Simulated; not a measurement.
# I2Nb, a composed functional: a self-consistent calculation at fixed positions

Program: an electronic-structure code (development build), plane waves with its own PAW datasets. The cell is a known structure type with other elements put in, at an estimated volume. It was generated, and needn't be a real material.

## Input

Lengths are in Å, energies in eV and positions fractional. Keys for the starting density, mixing and convergence are left out.

```yaml
crystal:
  lattice:
    - [5.806721, 0.0, 0.0]
    - [-2.90336, 5.028772, 0.0]
    - [0.0, 0.0, 3.426091]
  atoms:
    - { symbol: I, position: [0.3333, 0.6667, 0.5] }
    - { symbol: I, position: [0.6666, 0.3333, 0.5] }
    - { symbol: Nb, position: [0.0, 0.0, 0.0] }
kpoints:
  mp_grid: { grid: [4, 4, 5], shift: [0.0, 0.0, 0.5] }
magnetization:
  spin_polarized: false
scf:
  occupations: { method: fermi_dirac }
  lower_state_search: "off"
hamiltonian:
  pseudopotentials: { kind: paw }
  xc: { exchange: { slater: 0.52, pbe: 0.48 }, correlation: lyp }
basis:
  ecutwfc: 420
```

## Result

- Free energy: -19256.1091 eV per cell, -6418.7030 eV per atom (its zero depends on the PAW datasets)
- Energy extrapolated to zero smearing: -19255.9823 eV per cell
- Valence electrons: 47
- k-points at the start of the run: 21
- Spin: not polarised

Electrons near each atom are the smooth valence density's integral over a sphere (radii in Å: I 1.40, Nb 1.40). The spheres may overlap, only waves up to 11 Å⁻¹ are summed, and the values aren't ionic charges.

| Atom | Electrons |
|---|---|
| I 1 | 15.00 |
| I 2 | 15.00 |
| Nb 3 | 10.80 |

Long-wave Fourier components of the smooth valence density, as its integral over the cell times exp(-iG·r), in electrons:

| h k l | d, Å | Re | Im |
|---|---|---|---|
| 0 1 0 | 5.029 | -3.92 | 0.00 |
| 1 0 0 | 5.029 | -3.93 | 0.00 |
| 1 -1 0 | 5.029 | -3.93 | 0.00 |
| 0 0 1 | 3.426 | -14.9 | 0.00 |
| 1 1 0 | 2.903 | 26.2 | 0.01 |
| 1 -2 0 | 2.903 | 26.2 | 0.01 |
| 2 -1 0 | 2.903 | 26.2 | 0.01 |
| 0 1 1 | 2.831 | 15.7 | 0.00 |
| 0 1 -1 | 2.831 | 15.7 | 0.00 |
| 1 0 1 | 2.831 | 15.7 | 0.00 |
| 1 0 -1 | 2.831 | 15.7 | 0.00 |
| 1 -1 1 | 2.831 | 15.7 | 0.00 |
| 1 -1 -1 | 2.831 | 15.7 | 0.00 |
| 0 2 0 | 2.514 | -3.03 | 0.00 |

This state isn't known to be the ground state.
